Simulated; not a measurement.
# CuO6TeBa2, PBE: a self-consistent calculation at fixed positions

Program: an electronic-structure code (development build), plane waves with its own PAW datasets. The cell is disordered. It was generated, and needn't be a real material.

## Input

Lengths are in Å, energies in eV and positions fractional. Keys for the starting density, mixing and convergence are left out.

```yaml
crystal:
  lattice:
    - [4.899661, 0.30006, -0.03249]
    - [0.149615, 6.306627, 0.353068]
    - [0.262386, 0.666111, 5.00822]
  atoms:
    - { symbol: Cu, position: [0.919703, 0.955528, 0.830253] }
    - { symbol: O, position: [0.234202, 0.030253, 0.40897] }
    - { symbol: O, position: [0.218538, 0.073187, 0.0512] }
    - { symbol: O, position: [0.847146, 0.771267, 0.530136] }
    - { symbol: O, position: [0.460287, 0.561538, 0.749134] }
    - { symbol: Te, position: [0.974509, 0.371944, 0.725245] }
    - { symbol: O, position: [0.130434, 0.676916, 0.73796] }
    - { symbol: O, position: [0.395211, 0.294645, 0.870067] }
    - { symbol: Ba, position: [0.278866, 0.651703, 0.237821] }
    - { symbol: Ba, position: [0.723257, 0.178022, 0.285392] }
kpoints:
  mp_grid: { grid: [4, 3, 4], shift: [0.0, 0.0, 0.5] }
magnetization:
  spin_polarized: false
scf:
  occupations: { method: fermi_dirac }
  lower_state_search: "off"
hamiltonian:
  pseudopotentials: { kind: paw }
  xc: pbe
basis:
  ecutwfc: 420
```

## Result

- Free energy: -28896.7774 eV per cell, -2889.6777 eV per atom (its zero depends on the PAW datasets)
- Energy extrapolated to zero smearing: -28896.7142 eV per cell
- Valence electrons: 91
- k-points at the start of the run: 24
- Spin: not polarised

Electrons near each atom are the smooth valence density's integral over a sphere (radii in Å: Cu 1.40, O 0.95, Te 1.40, Ba 1.40). The spheres may overlap, only waves up to 11 Å⁻¹ are summed, and the values aren't ionic charges.

| Atom | Electrons |
|---|---|
| Cu 1 | 18.55 |
| O 2 | 5.45 |
| O 3 | 5.50 |
| O 4 | 5.50 |
| O 5 | 5.48 |
| Te 6 | 14.19 |
| O 7 | 5.58 |
| O 8 | 5.50 |
| Ba 9 | 7.46 |
| Ba 10 | 7.51 |

Long-wave Fourier components of the smooth valence density, as its integral over the cell times exp(-iG·r), in electrons:

| h k l | d, Å | Re | Im |
|---|---|---|---|
| 0 1 0 | 6.188 | 8.60 | -1.89 |
| 0 0 1 | 4.965 | 3.61 | 25.8 |
| 1 0 0 | 4.888 | 24.0 | -4.45 |
| 0 1 1 | 4.277 | 5.60 | -10.9 |
| 1 1 0 | 3.985 | 13.4 | 9.26 |
| 1 -1 0 | 3.702 | 10.6 | 2.69 |
| 0 1 -1 | 3.565 | 7.67 | -0.29 |
| 1 0 1 | 3.552 | -6.59 | 15.5 |
| 1 0 -1 | 3.419 | 6.47 | -22.8 |
| 1 1 1 | 3.364 | -1.10 | 6.89 |
| 0 2 0 | 3.094 | 7.83 | 2.73 |
| 1 -1 -1 | 3.091 | 16.4 | -10.8 |
| 1 1 -1 | 2.903 | 15.4 | 2.14 |
| 0 2 1 | 2.874 | -11.1 | 8.78 |

This state isn't known to be the ground state.
